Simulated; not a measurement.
# Ge2O10Na2Bi2, a composed functional: a self-consistent calculation at fixed positions

Program: an electronic-structure code (development build), plane waves with its own PAW datasets. The cell is a known structure type with other elements put in, then strained and with its atoms displaced. It was generated, and needn't be a real material.

## Input

Lengths are in Å, energies in eV and positions fractional. Keys for the starting density, mixing and convergence are left out.

```yaml
crystal:
  lattice:
    - [3.56672, 4.591247, 0.037453]
    - [3.456675, -4.508013, 0.081922]
    - [3.028131, 0.0701, -6.749188]
  atoms:
    - { symbol: Ge, position: [0.30553, 0.665461, 0.784998] }
    - { symbol: Ge, position: [0.668038, 0.30604, 0.276655] }
    - { symbol: O, position: [0.63527, 0.766093, 0.585022] }
    - { symbol: O, position: [0.230387, 0.364767, 0.909297] }
    - { symbol: O, position: [0.360824, 0.218144, 0.419249] }
    - { symbol: O, position: [0.760562, 0.653878, 0.045698] }
    - { symbol: Na, position: [0.340012, 0.668729, 0.264542] }
    - { symbol: Na, position: [0.675924, 0.345612, 0.747344] }
    - { symbol: Bi, position: [0.983503, 0.965627, 0.993967] }
    - { symbol: Bi, position: [0.00042, 0.991552, 0.503238] }
    - { symbol: O, position: [0.291819, 0.895799, 0.868838] }
    - { symbol: O, position: [0.095945, 0.669908, 0.609066] }
    - { symbol: O, position: [0.723918, 0.091113, 0.114611] }
    - { symbol: O, position: [0.925152, 0.339324, 0.375356] }
    - { symbol: O, position: [0.080187, 0.921253, 0.246597] }
    - { symbol: O, position: [0.943646, 0.076486, 0.733185] }
kpoints:
  mp_grid: { grid: [4, 4, 3], shift: [0.0, 0.0, 0.5] }
magnetization:
  spin_polarized: false
scf:
  occupations: { method: fermi_dirac, width: 0.0106 }
  lower_state_search: "off"
hamiltonian:
  pseudopotentials: { kind: paw }
  xc: { exchange: r2scan, correlation: pbesol }
basis:
  ecutwfc: 500
```

## Result

- Free energy: -42141.9206 eV per cell, -2633.8700 eV per atom (its zero depends on the PAW datasets)
- Energy extrapolated to zero smearing: -42141.9206 eV per cell
- Valence electrons: 136
- k-points at the start of the run: 26
- Spin: not polarised

Electrons near each atom are the smooth valence density's integral over a sphere (radii in Å: Ge 1.40, O 0.95, Na 1.40, Bi 1.40). The spheres may overlap, only waves up to 11 Å⁻¹ are summed, and the values aren't ionic charges.

| Atom | Electrons |
|---|---|
| Ge 1 | 15.16 |
| Ge 2 | 13.89 |
| O 3 | 5.74 |
| O 4 | 5.88 |
| O 5 | 5.86 |
| O 6 | 5.84 |
| Na 7 | 8.28 |
| Na 8 | 8.23 |
| Bi 9 | 13.82 |
| Bi 10 | 13.52 |
| O 11 | 6.02 |
| O 12 | 5.71 |
| O 13 | 5.80 |
| O 14 | 5.71 |
| O 15 | 5.79 |
| O 16 | 5.95 |

Long-wave Fourier components of the smooth valence density, as its integral over the cell times exp(-iG·r), in electrons:

| h k l | d, Å | Re | Im |
|---|---|---|---|
| 0 0 1 | 6.799 | -0.73 | 2.29 |
| 1 0 0 | 5.310 | 16.6 | -0.64 |
| 0 1 0 | 5.221 | 12.4 | 3.69 |
| 1 0 1 | 5.075 | 12.6 | 1.72 |
| 0 1 1 | 4.956 | -12.7 | 3.25 |
| 1 -1 0 | 4.548 | 3.44 | -0.62 |
| 1 -1 1 | 3.799 | -7.94 | 4.42 |
| 1 -1 -1 | 3.763 | 11.8 | 1.00 |
| 1 0 -1 | 3.643 | -13.7 | -2.84 |
| 0 1 -1 | 3.630 | 15.2 | 7.58 |
| 1 1 1 | 3.498 | 2.29 | 2.94 |
| 1 0 2 | 3.421 | 41.9 | -0.30 |
| 0 0 2 | 3.400 | -12.5 | 9.34 |
| 0 1 2 | 3.371 | 34.4 | -1.23 |

This state isn't known to be the ground state.
